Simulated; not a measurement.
# Ag8S4, a composed functional: a self-consistent calculation at fixed positions

Program: an electronic-structure code (development build), plane waves with its own PAW datasets. The cell is a known structure type with other elements put in, at an estimated volume. It was generated, and needn't be a real material.

## Input

Lengths are in Å, energies in eV and positions fractional. Keys for the starting density, mixing and convergence are left out.

```yaml
crystal:
  lattice:
    - [7.652513, 0.0, 0.0]
    - [0.0, 4.237733, 0.0]
    - [2.995585, 0.0, 7.081421]
  atoms:
    - { symbol: Ag, position: [0.647, 0.152, 0.371] }
    - { symbol: Ag, position: [0.853, 0.652, 0.129] }
    - { symbol: Ag, position: [0.353, 0.848, 0.629] }
    - { symbol: Ag, position: [0.147, 0.348, 0.871] }
    - { symbol: Ag, position: [0.337, 0.837, 0.995] }
    - { symbol: Ag, position: [0.163, 0.337, 0.505] }
    - { symbol: Ag, position: [0.663, 0.163, 0.005] }
    - { symbol: Ag, position: [0.837, 0.663, 0.495] }
    - { symbol: S, position: [0.029, 0.159, 0.243] }
    - { symbol: S, position: [0.471, 0.659, 0.257] }
    - { symbol: S, position: [0.971, 0.841, 0.757] }
    - { symbol: S, position: [0.529, 0.341, 0.743] }
kpoints:
  mp_grid: { grid: [3, 4, 3], shift: [0.0, 0.0, 0.5] }
magnetization:
  spin_polarized: false
scf:
  occupations: { method: fermi_dirac, width: 0.0424 }
  lower_state_search: "off"
hamiltonian:
  pseudopotentials: { kind: paw }
  xc:
    exchange: { pbe: { weight: 1.0, kappa: 0.86, mu: 0.1705 } }
    correlation: lyp
basis:
  ecutwfc: 420
```

## Result

- Free energy: -63969.0328 eV per cell, -5330.7527 eV per atom (its zero depends on the PAW datasets)
- Energy extrapolated to zero smearing: -63969.0285 eV per cell
- Valence electrons: 176
- k-points at the start of the run: 15
- Spin: not polarised

Electrons near each atom are the smooth valence density's integral over a sphere (radii in Å: Ag 1.40, S 1.32). The spheres may overlap, only waves up to 11 Å⁻¹ are summed, and the values aren't ionic charges.

| Atom | Electrons |
|---|---|
| Ag 1 | 18.08 |
| Ag 2 | 18.08 |
| Ag 3 | 18.08 |
| Ag 4 | 18.08 |
| Ag 5 | 17.97 |
| Ag 6 | 17.97 |
| Ag 7 | 17.97 |
| Ag 8 | 17.97 |
| S 9 | 5.20 |
| S 10 | 5.20 |
| S 11 | 5.20 |
| S 12 | 5.20 |

Long-wave Fourier components of the smooth valence density, as its integral over the cell times exp(-iG·r), in electrons:

| h k l | d, Å | Re | Im |
|---|---|---|---|
| 1 0 1 | 6.394 | 31.6 | 0.00 |
| 1 0 -1 | 4.238 | -39.7 | 0.00 |
| 0 1 1 | 3.636 | 7.23 | 0.00 |
| 0 1 -1 | 3.636 | 7.23 | 0.00 |
| 1 1 0 | 3.632 | -27.9 | 0.00 |
| 1 -1 0 | 3.632 | -27.9 | 0.00 |
| 0 0 2 | 3.541 | 39.8 | 0.00 |
| 1 1 1 | 3.532 | 25.5 | 0.00 |
| 1 -1 1 | 3.532 | -25.5 | 0.00 |
| 2 0 0 | 3.524 | -28.7 | 0.00 |
| 2 0 2 | 3.197 | 13.1 | 0.00 |
| 1 1 -1 | 2.997 | 4.01 | 0.00 |
| 1 -1 -1 | 2.997 | -4.01 | 0.00 |
| 1 1 2 | 2.836 | -38.2 | 0.00 |

This state isn't known to be the ground state.
